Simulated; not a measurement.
# Ta4Se8, PBE with spin-orbit coupling: a self-consistent calculation at fixed positions

Program: an electronic-structure code (development build), plane waves with its own PAW datasets. The cell is strained, with displaced atoms. It was generated, and needn't be a real material.

## Input

Lengths are in Å, energies in eV and positions fractional. Keys for the starting density, mixing and convergence are left out.

```yaml
crystal:
  lattice:
    - [1.756595, 3.019508, -0.000611]
    - [-1.802007, 3.045728, -0.02021]
    - [0.145636, -0.089325, 26.002403]
  atoms:
    - { symbol: Ta, position: [0.350667, 0.335917, 0.63205] }
    - { symbol: Ta, position: [0.659945, 0.697662, 0.130738] }
    - { symbol: Ta, position: [0.343532, 0.316373, 0.881665] }
    - { symbol: Ta, position: [0.638947, 0.685606, 0.376986] }
    - { symbol: Se, position: [0.98522, 0.003165, 0.179621] }
    - { symbol: Se, position: [0.984187, 0.009809, 0.680422] }
    - { symbol: Se, position: [0.330105, 0.324134, 0.309737] }
    - { symbol: Se, position: [0.679471, 0.656114, 0.802879] }
    - { symbol: Se, position: [0.327062, 0.339008, 0.438539] }
    - { symbol: Se, position: [0.699987, 0.65598, 0.941558] }
    - { symbol: Se, position: [0.028856, 0.976545, 0.048754] }
    - { symbol: Se, position: [0.030398, 0.981868, 0.549084] }
kpoints:
  mp_grid: { grid: [6, 6, 1], shift: [0.0, 0.0, 0.0] }
magnetization:
  noncollinear: true
  spin_orbit: true
scf:
  occupations: { method: gaussian, width: 0.0244 }
hamiltonian:
  pseudopotentials: { kind: paw_fr }
  xc: pbe
basis:
  ecutwfc: 420
```

## Result

- Free energy: -83578.6872 eV per cell, -6964.8906 eV per atom (its zero depends on the PAW datasets)
- Energy extrapolated to zero smearing: -83578.6862 eV per cell
- Valence electrons: 180
- k-points at the start of the run: 20
- Spin: spinor wavefunctions, with every site's spin moment under 0.01 μB

Electrons near each atom are the smooth valence density's integral over a sphere (radii in Å: Ta 1.40, Se 1.40). The spheres may overlap, only waves up to 11 Å⁻¹ are summed, and the values aren't ionic charges.

| Atom | Electrons |
|---|---|
| Ta 1 | 11.28 |
| Ta 2 | 11.30 |
| Ta 3 | 10.99 |
| Ta 4 | 11.12 |
| Se 5 | 15.51 |
| Se 6 | 15.52 |
| Se 7 | 15.05 |
| Se 8 | 14.85 |
| Se 9 | 15.16 |
| Se 10 | 15.19 |
| Se 11 | 14.80 |
| Se 12 | 14.77 |

Long-wave Fourier components of the smooth valence density, as its integral over the cell times exp(-iG·r), in electrons:

| h k l | d, Å | Re | Im |
|---|---|---|---|
| 0 0 1 | 26.001 | -0.11 | -0.18 |
| 0 0 2 | 13.000 | 4.04 | -0.38 |
| 0 0 3 | 8.667 | 2.71 | -1.81 |
| 0 0 4 | 6.500 | -32.7 | 7.20 |
| 0 0 5 | 5.200 | 0.56 | 4.53 |
| 0 0 6 | 4.333 | 14.2 | 4.29 |
| 0 0 7 | 3.714 | -3.15 | -1.47 |
| 0 0 8 | 3.250 | -55.9 | -34.4 |
| 0 1 0 | 3.089 | 9.88 | 1.71 |
| 0 1 -1 | 3.072 | 7.11 | 25.8 |
| 0 1 1 | 3.063 | -6.56 | 21.6 |
| 1 0 0 | 3.049 | 9.50 | -1.12 |
| 1 1 0 | 3.032 | 6.42 | 1.14 |
| 1 0 1 | 3.031 | -7.84 | 26.7 |

This state isn't known to be the ground state.
